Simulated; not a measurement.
# FeCo, PBE: a self-consistent calculation at fixed positions

Program: an electronic-structure code (development build), plane waves with its own PAW datasets. The cell is a known structure type with other elements put in, at an estimated volume. It was generated, and needn't be a real material.

## Input

Lengths are in Å, energies in eV and positions fractional. Keys for the starting density, mixing and convergence are left out.

```yaml
crystal:
  lattice:
    - [2.88494991, 0.0, 0.0]
    - [0.0, 2.88494991, 0.0]
    - [0.0, 0.0, 2.88494991]
  atoms:
    - { symbol: Fe, position: [0.0, 0.0, 0.0], spin: 2.44, spin_axis: [0.0, 0.0, 1.0] }
    - { symbol: Co, position: [0.5, 0.5, 0.5], spin: 1.83, spin_axis: [0.86603, 0.0, 0.5] }
kpoints:
  mp_grid: { grid: [6, 6, 6], shift: [0.0, 0.0, 0.0] }
magnetization:
  noncollinear: true
  spin_orbit: false
scf:
  occupations: { method: fermi_dirac, width: 0.0726 }
hamiltonian:
  pseudopotentials: { kind: paw }
  xc: pbe
basis:
  ecutwfc: 420
```

## Result

The moments were held by a constraint that the input above leaves out: spin_locking {"lock_directions": true}.

- Free energy: -9606.4037 eV per cell, -4803.2019 eV per atom (its zero depends on the PAW datasets)
- Energy extrapolated to zero smearing: -9606.3847 eV per cell
- Valence electrons: 33
- k-points at the start of the run: 20
- Spin: spinor wavefunctions
- Total spin moment of the cell: about (1.4, 0.0, 3.7) μB

Electrons near each atom are the smooth valence density's integral over a sphere (radii in Å: Fe 1.40, Co 1.39). The spheres may overlap, only waves up to 11 Å⁻¹ are summed, and the values aren't ionic charges. The spin moments are the program's own, under a smooth weight round each atom that overlaps its neighbours', so an atom can show some of a neighbour's spin and they needn't add up to the total.

| Atom | Electrons | Spin moment (x, y, z), μB |
|---|---|---|
| Fe 1 | 15.68 | 0.01, 0.00, 2.76 |
| Co 2 | 16.72 | 1.43, 0.00, 0.89 |

Long-wave Fourier components of the smooth valence density, as its integral over the cell times exp(-iG·r), in electrons:

| h k l | d, Å | Re | Im |
|---|---|---|---|
| 0 0 1 | 2.885 | -1.18 | 0.00 |
| 0 1 0 | 2.885 | -1.18 | 0.00 |
| 1 0 0 | 2.885 | -1.18 | 0.00 |
| 0 1 1 | 2.040 | 18.2 | 0.00 |
| 0 1 -1 | 2.040 | 18.2 | 0.00 |
| 1 0 1 | 2.040 | 18.2 | 0.00 |
| 1 0 -1 | 2.040 | 18.2 | 0.00 |
| 1 1 0 | 2.040 | 18.2 | 0.00 |
| 1 -1 0 | 2.040 | 18.2 | 0.00 |
| 1 1 1 | 1.666 | -1.15 | 0.00 |
| 1 1 -1 | 1.666 | -1.15 | 0.00 |
| 1 -1 1 | 1.666 | -1.15 | 0.00 |
| 1 -1 -1 | 1.666 | -1.15 | 0.00 |
| 0 0 2 | 1.442 | 12.3 | 0.00 |
